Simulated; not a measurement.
# FAsO4Si, PBE: a self-consistent calculation at fixed positions

Program: an electronic-structure code (development build), plane waves with its own PAW datasets. The cell is a known structure type with other elements put in, at an estimated volume. It was generated, and needn't be a real material.

## Input

Lengths are in Å, energies in eV and positions fractional. Keys for the starting density, mixing and convergence are left out.

```yaml
crystal:
  lattice:
    - [0.0, 4.703948, 0.0]
    - [4.703948, 0.0, 0.0]
    - [2.351974, 2.351974, -3.640532]
  atoms:
    - { symbol: F, position: [0.5, 0.5, 0.0] }
    - { symbol: As, position: [0.75, 0.25, 0.5] }
    - { symbol: O, position: [0.283, 0.3984, 0.743] }
    - { symbol: O, position: [0.6016, 0.026, 0.257] }
    - { symbol: O, position: [0.974, 0.8586, 0.743] }
    - { symbol: O, position: [0.1414, 0.717, 0.257] }
    - { symbol: Si, position: [0.0, 0.0, 0.0] }
kpoints:
  mp_grid: { grid: [5, 5, 5], shift: [0.0, 0.0, 0.5] }
magnetization:
  spin_polarized: false
scf:
  occupations: { method: fermi_dirac, width: 0.0585 }
  lower_state_search: "off"
hamiltonian:
  pseudopotentials: { kind: paw }
  xc: pbe
basis:
  ecutwfc: 420
```

## Result

- Free energy: -8561.8551 eV per cell, -1223.1222 eV per atom (its zero depends on the PAW datasets)
- Energy extrapolated to zero smearing: -8561.8074 eV per cell
- Valence electrons: 50
- k-points at the start of the run: 21
- Spin: not polarised

Electrons near each atom are the smooth valence density's integral over a sphere (radii in Å: F 0.96, As 1.40, O 0.95, Si 1.40). The spheres may overlap, only waves up to 11 Å⁻¹ are summed, and the values aren't ionic charges.

| Atom | Electrons |
|---|---|
| F 1 | 6.48 |
| As 2 | 13.46 |
| O 3 | 5.54 |
| O 4 | 5.54 |
| O 5 | 5.54 |
| O 6 | 5.54 |
| Si 7 | 5.71 |

Long-wave Fourier components of the smooth valence density, as its integral over the cell times exp(-iG·r), in electrons:

| h k l | d, Å | Re | Im |
|---|---|---|---|
| 0 1 0 | 3.951 | -1.31 | -6.24 |
| 0 1 1 | 3.951 | -1.31 | 6.24 |
| 1 0 0 | 3.951 | -1.31 | 6.24 |
| 1 0 1 | 3.951 | -1.31 | -6.24 |
| 0 0 1 | 3.640 | -4.46 | 0.00 |
| 1 1 1 | 3.326 | -4.80 | 0.00 |
| 1 -1 0 | 3.326 | -4.80 | 0.00 |
| 1 1 0 | 2.456 | 13.8 | 12.4 |
| 1 1 2 | 2.456 | 13.8 | -12.4 |
| 1 -1 1 | 2.456 | 13.8 | 12.4 |
| 1 -1 -1 | 2.456 | 13.8 | -12.4 |
| 0 2 1 | 2.352 | 3.66 | 0.00 |
| 2 0 1 | 2.352 | 3.66 | 0.00 |
| 0 1 2 | 2.157 | -6.16 | -10.7 |

This state isn't known to be the ground state.
